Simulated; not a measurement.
# O8H4P2Cs2, PBE: a self-consistent calculation at fixed positions

Program: an electronic-structure code (development build), plane waves with its own PAW datasets. The cell is a slab in vacuum. It was generated, and needn't be a real material.

## Input

Lengths are in Å, energies in eV and positions fractional. Keys for the starting density, mixing and convergence are left out.

```yaml
crystal:
  lattice:
    - [7.786949, 0.0, 0.0]
    - [-0.085595, 6.285373, 0.0]
    - [0.0, 0.0, 20.9188645]
  atoms:
    - { symbol: O, position: [0.142214, 0.747305, 0.59366819] }
    - { symbol: O, position: [0.632706, 0.255171, 0.44629315] }
    - { symbol: H, position: [0.285794, 0.752928, 0.4532615] }
    - { symbol: H, position: [0.471063, 0.245412, 0.58647626] }
    - { symbol: P, position: [0.101599, 0.734666, 0.52798953] }
    - { symbol: P, position: [0.680723, 0.248789, 0.51856172] }
    - { symbol: O, position: [0.291736, 0.739356, 0.49616583] }
    - { symbol: O, position: [0.477024, 0.237517, 0.5476605] }
    - { symbol: H, position: [0.882205, 0.485895, 0.5239294] }
    - { symbol: H, position: [0.876452, 0.001749, 0.5236197] }
    - { symbol: O, position: [0.029598, 0.538108, 0.50494974] }
    - { symbol: O, position: [0.739541, 0.051602, 0.53916733] }
    - { symbol: O, position: [0.752104, 0.434713, 0.54756412] }
    - { symbol: O, position: [0.026067, 0.926922, 0.50459658] }
    - { symbol: Cs, position: [0.228334, 0.242447, 0.41836524] }
    - { symbol: Cs, position: [0.714854, 0.761027, 0.40633181] }
kpoints:
  mp_grid: { grid: [3, 3, 1], shift: [0.5, 0.5, 0.0] }
magnetization:
  spin_polarized: false
scf:
  occupations: { method: fermi_dirac }
  lower_state_search: "off"
hamiltonian:
  pseudopotentials: { kind: paw }
  xc: pbe
efield:
  axis: 3
  dipole_correction: true
basis:
  ecutwfc: 420
```

## Result

- Free energy: -17457.6444 eV per cell, -1091.1028 eV per atom (its zero depends on the PAW datasets)
- Energy extrapolated to zero smearing: -17457.6055 eV per cell
- Valence electrons: 80
- k-points at the start of the run: 5
- Spin: not polarised

Electrons near each atom are the smooth valence density's integral over a sphere (radii in Å: O 0.95, H 0.66, P 1.39, Cs 1.40). The spheres may overlap, only waves up to 11 Å⁻¹ are summed, and the values aren't ionic charges.

| Atom | Electrons |
|---|---|
| O 1 | 5.95 |
| O 2 | 5.82 |
| H 3 | 1.26 |
| H 4 | 1.54 |
| P 5 | 11.34 |
| P 6 | 10.52 |
| O 7 | 6.04 |
| O 8 | 6.09 |
| H 9 | 0.82 |
| H 10 | 0.77 |
| O 11 | 6.07 |
| O 12 | 6.12 |
| O 13 | 6.07 |
| O 14 | 6.04 |
| Cs 15 | 6.66 |
| Cs 16 | 6.66 |

Long-wave Fourier components of the smooth valence density, as its integral over the cell times exp(-iG·r), in electrons:

| h k l | d, Å | Re | Im |
|---|---|---|---|
| 0 0 1 | 20.919 | -74.0 | -0.28 |
| 0 0 2 | 10.459 | 58.5 | -1.15 |
| 1 0 0 | 7.786 | 4.77 | 4.18 |
| 1 0 1 | 7.297 | -3.53 | -1.45 |
| 1 0 -1 | 7.297 | -5.99 | -6.68 |
| 0 0 3 | 6.973 | -38.7 | 4.53 |
| 0 1 0 | 6.285 | 0.02 | -0.32 |
| 1 0 2 | 6.246 | 3.64 | -0.56 |
| 1 0 -2 | 6.246 | 6.00 | 7.94 |
| 0 1 1 | 6.019 | -1.67 | 0.24 |
| 0 1 -1 | 6.019 | 1.72 | 1.32 |
| 0 1 2 | 5.388 | 2.57 | -0.83 |
| 0 1 -2 | 5.388 | -2.78 | -2.54 |
| 0 0 4 | 5.230 | 20.5 | -8.81 |

This state isn't known to be the ground state.
